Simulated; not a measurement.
# C2Zr6As2, a composed functional: a self-consistent calculation at fixed positions

Program: an electronic-structure code (development build), plane waves with its own PAW datasets. The cell is a known structure type with other elements put in, then strained and with its atoms displaced. It was generated, and needn't be a real material.

## Input

Lengths are in Å, energies in eV and positions fractional. Keys for the starting density, mixing and convergence are left out.

```yaml
crystal:
  lattice:
    - [3.221053, 0.056956, 0.031159]
    - [1.51821, -5.229975, 0.009583]
    - [-0.076693, -0.009106, -8.308896]
  atoms:
    - { symbol: C, position: [0.50685, 0.989066, 0.007195] }
    - { symbol: C, position: [0.521106, 0.991177, 0.497785] }
    - { symbol: Zr, position: [0.123826, 0.735792, 0.9498] }
    - { symbol: Zr, position: [0.865287, 0.266217, 0.44055] }
    - { symbol: Zr, position: [0.85735, 0.261894, 0.046157] }
    - { symbol: Zr, position: [0.115622, 0.742454, 0.54498] }
    - { symbol: As, position: [0.733271, 0.497918, 0.742481] }
    - { symbol: As, position: [0.251018, 0.50043, 0.248873] }
    - { symbol: Zr, position: [0.436405, 0.095181, 0.755235] }
    - { symbol: Zr, position: [0.53338, 0.915622, 0.251] }
kpoints:
  mp_grid: { grid: [4, 2, 1], shift: [0, 0, 0] }
magnetization:
  spin_polarized: false
scf:
  occupations: { method: fermi_dirac }
hamiltonian:
  pseudopotentials: { kind: paw }
  xc:
    exchange: pbe
    correlation: pbe
    exx: [{ coeff: 0.271, omega: 0.602 }, { coeff: 0.056 }]
basis:
  ecutwfc: 420
```

## Result

The hybrid ran on the mesh above. Its free energy and density were then corrected to a 6×4×2 mesh, by adding the change that a PBE run showed between the two meshes.

- Free energy: -35339.8401 eV per cell, -3533.9840 eV per atom (its zero depends on the PAW datasets)
- Valence electrons: 110
- k-points at the start of the run: 6
- Spin: not polarised

Electrons near each atom are the smooth valence density's integral over a sphere (radii in Å: C 1.06, Zr 1.40, As 1.40). The spheres may overlap, only waves up to 11 Å⁻¹ are summed, and the values aren't ionic charges.

| Atom | Electrons |
|---|---|
| C 1 | 4.32 |
| C 2 | 4.28 |
| Zr 3 | 10.66 |
| Zr 4 | 10.65 |
| Zr 5 | 10.65 |
| Zr 6 | 10.72 |
| As 7 | 14.70 |
| As 8 | 14.76 |
| Zr 9 | 10.55 |
| Zr 10 | 10.72 |

Long-wave Fourier components of the smooth valence density, as its integral over the cell times exp(-iG·r), in electrons:

| h k l | d, Å | Re | Im |
|---|---|---|---|
| 0 0 1 | 8.308 | -0.09 | -0.91 |
| 0 1 0 | 5.256 | -6.11 | -0.23 |
| 0 1 1 | 4.445 | -0.70 | -0.85 |
| 0 1 -1 | 4.438 | 1.78 | -0.14 |
| 0 0 2 | 4.154 | -7.73 | 0.66 |
| 0 1 2 | 3.262 | 14.6 | 2.43 |
| 0 1 -2 | 3.256 | 13.1 | 0.31 |
| 1 0 0 | 3.109 | -0.80 | 0.30 |
| 1 1 0 | 3.048 | 1.02 | 0.34 |
| 1 0 -1 | 2.930 | 10.6 | -0.27 |
| 1 0 1 | 2.894 | -11.5 | -1.14 |
| 1 1 -1 | 2.878 | -11.2 | -0.13 |
| 1 1 1 | 2.846 | 11.5 | 0.99 |
| 0 0 3 | 2.769 | 1.42 | -0.82 |

This state isn't known to be the ground state.
